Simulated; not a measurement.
# As2Rh2La2, a composed functional: a self-consistent calculation at fixed positions

Program: an electronic-structure code (development build), plane waves with its own PAW datasets. The cell is strained, with displaced atoms. It was generated, and needn't be a real material.

## Input

Lengths are in Å, energies in eV and positions fractional. Keys for the starting density, mixing and convergence are left out.

```yaml
crystal:
  lattice:
    - [0.003704, 4.050676, 0.000419]
    - [4.04488, 0.003704, -0.013411]
    - [2.048235, 2.026442, -7.246011]
  atoms:
    - { symbol: As, position: [0.96981, 0.966828, 0.017989] }
    - { symbol: As, position: [0.761743, 0.239252, 0.489329] }
    - { symbol: Rh, position: [0.173073, 0.18554, 0.661702] }
    - { symbol: Rh, position: [0.908602, 0.40314, 0.176137] }
    - { symbol: La, position: [0.581294, 0.575345, 0.837909] }
    - { symbol: La, position: [0.337566, 0.8224, 0.34554] }
kpoints:
  mp_grid: { grid: [5, 5, 3], shift: [0.0, 0.5, 0.0] }
magnetization:
  spin_polarized: false
scf:
  occupations: { method: methfessel_paxton, width: 0.1479 }
  lower_state_search: "off"
hamiltonian:
  pseudopotentials: { kind: paw }
  xc:
    exchange: { pbe: { weight: 1.0, kappa: 0.883, mu: 0.1274 } }
    correlation: lda
basis:
  ecutwfc: 420
```

## Result

- Free energy: -34906.0984 eV per cell, -5817.6831 eV per atom (its zero depends on the PAW datasets)
- Energy extrapolated to zero smearing: -34906.0977 eV per cell
- Valence electrons: 86
- k-points at the start of the run: 38
- Spin: not polarised

Electrons near each atom are the smooth valence density's integral over a sphere (radii in Å: As 1.40, Rh 1.40, La 1.40). The spheres may overlap, only waves up to 11 Å⁻¹ are summed, and the values aren't ionic charges.

| Atom | Electrons |
|---|---|
| As 1 | 14.63 |
| As 2 | 14.75 |
| Rh 3 | 16.58 |
| Rh 4 | 16.80 |
| La 5 | 8.32 |
| La 6 | 8.38 |

Long-wave Fourier components of the smooth valence density, as its integral over the cell times exp(-iG·r), in electrons:

| h k l | d, Å | Re | Im |
|---|---|---|---|
| 0 0 1 | 7.239 | -1.67 | -2.97 |
| 0 1 1 | 3.902 | 4.08 | 21.3 |
| 1 0 0 | 3.901 | 21.0 | 7.33 |
| 1 0 1 | 3.901 | 21.7 | -3.72 |
| 0 1 0 | 3.889 | 4.14 | -20.5 |
| 0 0 2 | 3.620 | 4.99 | -12.2 |
| 0 1 2 | 3.110 | -2.60 | -2.48 |
| 1 0 -1 | 3.103 | 0.20 | 9.16 |
| 1 0 2 | 3.102 | 1.86 | -6.41 |
| 0 1 -1 | 3.090 | -4.10 | 7.86 |
| 1 1 1 | 2.865 | -0.43 | 0.31 |
| 1 -1 0 | 2.860 | 0.08 | 2.58 |
| 1 1 2 | 2.668 | 12.9 | 25.3 |
| 1 -1 -1 | 2.664 | 12.4 | -23.7 |

This state isn't known to be the ground state.
